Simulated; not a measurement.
# Th2, PBE: a self-consistent calculation at fixed positions

Program: an electronic-structure code (development build), plane waves with its own PAW datasets. The cell is a known structure type with other elements put in, then strained and with its atoms displaced. It was generated, and needn't be a real material.

## Input

Lengths are in Å, energies in eV and positions fractional. Keys for the starting density, mixing and convergence are left out.

```yaml
crystal:
  lattice:
    - [3.70952, -0.009417, 0.039473]
    - [-1.862915, 3.190045, -0.010324]
    - [0.063651, 0.017525, 5.948165]
  atoms:
    - { symbol: Th, position: [0.3327, 0.610367, 0.217444] }
    - { symbol: Th, position: [0.648953, 0.31587, 0.75073] }
kpoints:
  mp_grid: { grid: [6, 6, 3], shift: [0.5, 0.0, 0.5] }
magnetization:
  spin_polarized: false
scf:
  occupations: { method: fermi_dirac }
  lower_state_search: "off"
hamiltonian:
  pseudopotentials: { kind: paw }
  xc: pbe
basis:
  ecutwfc: 420
```

## Result

- Free energy: -26467.1436 eV per cell, -13233.5718 eV per atom (its zero depends on the PAW datasets)
- Energy extrapolated to zero smearing: -26467.0952 eV per cell
- Valence electrons: 24
- k-points at the start of the run: 54
- Spin: not polarised

Electrons near each atom are the smooth valence density's integral over a sphere (radii in Å: Th 1.40). The spheres may overlap, only waves up to 11 Å⁻¹ are summed, and the values aren't ionic charges.

| Atom | Electrons |
|---|---|
| Th 1 | 8.57 |
| Th 2 | 8.57 |

Long-wave Fourier components of the smooth valence density, as its integral over the cell times exp(-iG·r), in electrons:

| h k l | d, Å | Re | Im |
|---|---|---|---|
| 0 0 1 | 5.947 | 1.85 | 0.19 |
| 1 -1 0 | 3.212 | -2.89 | 0.51 |
| 1 0 0 | 3.198 | -4.66 | -0.27 |
| 0 1 0 | 3.185 | -4.97 | -1.17 |
| 0 0 2 | 2.974 | -6.98 | -1.42 |
| 1 -1 1 | 2.845 | 5.93 | -0.44 |
| 1 0 1 | 2.842 | -5.83 | -0.93 |
| 0 1 1 | 2.815 | 4.44 | 1.53 |
| 1 -1 -1 | 2.808 | -6.02 | 1.69 |
| 0 1 -1 | 2.801 | -5.45 | -0.72 |
| 1 0 -1 | 2.792 | 4.89 | -0.21 |
| 1 0 2 | 2.201 | 1.20 | 0.32 |
| 1 -1 2 | 2.199 | 1.72 | 0.04 |
| 0 1 2 | 2.180 | 2.14 | 0.98 |

This state isn't known to be the ground state.
